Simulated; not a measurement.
# Ca2In4P4, PBE: a self-consistent calculation at fixed positions

Program: an electronic-structure code (development build), plane waves with its own PAW datasets. The cell is strained, with displaced atoms. It was generated, and needn't be a real material.

## Input

Lengths are in Å, energies in eV and positions fractional. Keys for the starting density, mixing and convergence are left out.

```yaml
crystal:
  lattice:
    - [2.01124, 3.524621, 0.002922]
    - [-2.011311, 3.524662, 0.083956]
    - [-0.350727, 0.217098, 17.197225]
  atoms:
    - { symbol: Ca, position: [0.05412, 0.970303, 0.498481] }
    - { symbol: Ca, position: [0.96706, 0.033962, 0.010331] }
    - { symbol: In, position: [0.657201, 0.675016, 0.334467] }
    - { symbol: In, position: [0.301458, 0.37321, 0.827331] }
    - { symbol: In, position: [0.653215, 0.639124, 0.192758] }
    - { symbol: In, position: [0.261285, 0.283789, 0.679603] }
    - { symbol: P, position: [0.263307, 0.335411, 0.397526] }
    - { symbol: P, position: [0.748483, 0.637227, 0.914257] }
    - { symbol: P, position: [0.281879, 0.385185, 0.108835] }
    - { symbol: P, position: [0.686148, 0.659808, 0.584091] }
kpoints:
  mp_grid: { grid: [5, 5, 1], shift: [0.0, 0.0, 0.5] }
magnetization:
  spin_polarized: false
scf:
  occupations: { method: fermi_dirac }
  lower_state_search: "off"
hamiltonian:
  pseudopotentials: { kind: paw }
  xc: pbe
basis:
  ecutwfc: 420
```

## Result

- Free energy: -29051.3018 eV per cell, -2905.1302 eV per atom (its zero depends on the PAW datasets)
- Energy extrapolated to zero smearing: -29051.2932 eV per cell
- Valence electrons: 92
- k-points at the start of the run: 13
- Spin: not polarised

Electrons near each atom are the smooth valence density's integral over a sphere (radii in Å: Ca 1.40, In 1.40, P 1.39). The spheres may overlap, only waves up to 11 Å⁻¹ are summed, and the values aren't ionic charges.

| Atom | Electrons |
|---|---|
| Ca 1 | 8.61 |
| Ca 2 | 8.54 |
| In 3 | 11.72 |
| In 4 | 11.48 |
| In 5 | 11.54 |
| In 6 | 11.43 |
| P 7 | 4.68 |
| P 8 | 4.51 |
| P 9 | 4.48 |
| P 10 | 4.49 |

Long-wave Fourier components of the smooth valence density, as the integral over the cell of the density times exp(-iG·r), in electrons:

| h k l | d, Å | Re | Im |
|---|---|---|---|
| 0 0 1 | 17.183 | -1.63 | -1.92 |
| 0 0 2 | 8.591 | -4.57 | 2.10 |
| 0 0 3 | 5.728 | 0.28 | 0.01 |
| 0 0 4 | 4.296 | -3.94 | 0.54 |
| 1 1 0 | 3.524 | -12.6 | -6.75 |
| 1 0 0 | 3.493 | -2.46 | -3.44 |
| 0 1 0 | 3.491 | -10.8 | -0.25 |
| 1 1 1 | 3.469 | -15.5 | -0.04 |
| 0 1 1 | 3.453 | 18.4 | -1.53 |
| 1 0 -1 | 3.438 | -21.4 | -2.67 |
| 0 0 5 | 3.437 | 2.62 | -1.39 |
| 1 1 -1 | 3.435 | 22.1 | 10.3 |
| 1 0 1 | 3.408 | 22.3 | 7.45 |
| 0 1 -1 | 3.390 | -23.5 | -4.54 |

This state isn't known to be the ground state.
